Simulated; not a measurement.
# Pt4Gd2Sn2, PBE: a self-consistent calculation at fixed positions

Program: an electronic-structure code (development build), plane waves with its own PAW datasets. The cell matches entry 1523646 of the Crystallography Open Database, at 1.043 times its volume per atom.

## Input

Lengths are in Å, energies in eV and positions fractional. Keys for the starting density, mixing and convergence are left out.

```yaml
crystal:
  lattice:
    - [2.297847, 3.979986, 0.0]
    - [-2.297847, 3.979986, 0.0]
    - [0.0, 0.0, 9.19443]
  atoms:
    - { symbol: Pt, position: [0.3333, 0.3334, 0.586] }
    - { symbol: Pt, position: [0.6666, 0.6667, 0.086] }
    - { symbol: Pt, position: [0.3333, 0.3334, 0.914] }
    - { symbol: Pt, position: [0.6667, 0.6667, 0.414] }
    - { symbol: Gd, position: [0.3333, 0.3334, 0.25] }
    - { symbol: Gd, position: [0.6666, 0.6667, 0.75] }
    - { symbol: Sn, position: [0.0, 0.0, 0.0] }
    - { symbol: Sn, position: [0.0, 0.0, 0.5] }
kpoints:
  mp_grid: { grid: [5, 5, 2], shift: [0.0, 0.0, 0.0] }
magnetization:
  spin_polarized: false
scf:
  occupations: { method: fermi_dirac }
  lower_state_search: "off"
hamiltonian:
  pseudopotentials: { kind: paw }
  xc: pbe
basis:
  ecutwfc: 420
```

## Result

- Free energy: -80798.1452 eV per cell, -10099.7681 eV per atom (its zero depends on the PAW datasets)
- Energy extrapolated to zero smearing: -80797.2641 eV per cell
- Valence electrons: 136
- k-points at the start of the run: 26
- Spin: not polarised

Electrons near each atom are the smooth valence density's integral over a sphere (radii in Å: Pt 1.40, Gd 1.40, Sn 1.40). The spheres may overlap, only waves up to 11 Å⁻¹ are summed, and the values aren't ionic charges.

| Atom | Electrons |
|---|---|
| Pt 1 | 17.00 |
| Pt 2 | 17.00 |
| Pt 3 | 17.00 |
| Pt 4 | 17.00 |
| Gd 5 | 15.86 |
| Gd 6 | 15.86 |
| Sn 7 | 12.36 |
| Sn 8 | 12.36 |

Long-wave Fourier components of the smooth valence density, as its integral over the cell times exp(-iG·r), in electrons:

| h k l | d, Å | Re | Im |
|---|---|---|---|
| 0 0 2 | 4.597 | 20.9 | 0.00 |
| 0 1 0 | 3.980 | -19.8 | 0.01 |
| 1 0 0 | 3.980 | -19.8 | -0.01 |
| 1 1 0 | 3.980 | -19.8 | 0.00 |
| 0 1 1 | 3.652 | 1.59 | 0.00 |
| 0 1 -1 | 3.652 | -1.59 | 0.00 |
| 1 0 1 | 3.652 | 1.58 | -0.01 |
| 1 0 -1 | 3.652 | -1.60 | 0.00 |
| 1 1 1 | 3.652 | -1.58 | 0.00 |
| 1 1 -1 | 3.652 | 1.59 | -0.01 |
| 0 1 2 | 3.009 | 16.6 | 0.00 |
| 0 1 -2 | 3.009 | 16.6 | 0.00 |
| 1 0 2 | 3.009 | 16.6 | 0.01 |
| 1 0 -2 | 3.009 | 16.6 | 0.00 |

This state isn't known to be the ground state.
